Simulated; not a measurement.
# Si2Al2La3, a composed functional: a self-consistent calculation at fixed positions

Program: an electronic-structure code (development build), plane waves with its own PAW datasets. The cell is a known structure type with other elements put in, at an estimated volume. It was generated, and needn't be a real material.

## Input

Lengths are in Å, energies in eV and positions fractional. Keys for the starting density, mixing and convergence are left out.

```yaml
crystal:
  lattice:
    - [0.0, 0.0, 4.808983]
    - [4.056489, 0.0, 0.0]
    - [2.028245, 9.463979, -2.404492]
  atoms:
    - { symbol: Si, position: [0.361, 0.639, 0.722] }
    - { symbol: Si, position: [0.639, 0.361, 0.278] }
    - { symbol: Al, position: [0.434, 0.066, 0.868] }
    - { symbol: Al, position: [0.566, 0.934, 0.132] }
    - { symbol: La, position: [0.0, 0.5, 0.0] }
    - { symbol: La, position: [0.185, 0.815, 0.37] }
    - { symbol: La, position: [0.815, 0.185, 0.63] }
kpoints:
  mp_grid: { grid: [4, 5, 2], shift: [0.0, 0.0, 0.0] }
magnetization:
  spin_polarized: false
scf:
  occupations: { method: methfessel_paxton, width: 0.0139 }
  lower_state_search: "off"
hamiltonian:
  pseudopotentials: { kind: paw }
  xc: { exchange: r2scan, correlation: pbe }
basis:
  ecutwfc: 500
```

## Result

- Free energy: -21156.1170 eV per cell, -3022.3024 eV per atom (its zero depends on the PAW datasets)
- Energy extrapolated to zero smearing: -21156.1170 eV per cell
- Valence electrons: 47
- k-points at the start of the run: 22
- Spin: not polarised

Electrons near each atom are the smooth valence density's integral over a sphere (radii in Å: Si 1.40, Al 1.40, La 1.40). The spheres may overlap, only waves up to 11 Å⁻¹ are summed, and the values aren't ionic charges.

| Atom | Electrons |
|---|---|
| Si 1 | 3.35 |
| Si 2 | 3.35 |
| Al 3 | 2.28 |
| Al 4 | 2.28 |
| La 5 | 8.14 |
| La 6 | 8.16 |
| La 7 | 8.16 |

Long-wave Fourier components of the smooth valence density, as its integral over the cell times exp(-iG·r), in electrons:

| h k l | d, Å | Re | Im |
|---|---|---|---|
| 0 0 1 | 9.464 | -1.30 | 0.00 |
| 0 0 2 | 4.732 | 0.99 | 0.00 |
| 1 0 -1 | 4.661 | 6.33 | 0.00 |
| 1 0 0 | 4.661 | 6.33 | 0.00 |
| 0 1 1 | 3.966 | -1.45 | 0.00 |
| 0 1 0 | 3.966 | -1.45 | 0.00 |
| 1 0 -2 | 3.825 | -2.30 | 0.00 |
| 1 0 1 | 3.825 | -2.30 | 0.00 |
| 0 1 2 | 3.412 | -10.4 | 0.00 |
| 0 1 -1 | 3.412 | -10.4 | 0.00 |
| 0 0 3 | 3.155 | 11.3 | 0.00 |
| 1 1 0 | 3.101 | 5.48 | 0.00 |
| 1 -1 -1 | 3.101 | 5.49 | 0.00 |
| 1 0 -3 | 2.974 | 11.9 | 0.00 |

This state isn't known to be the ground state.
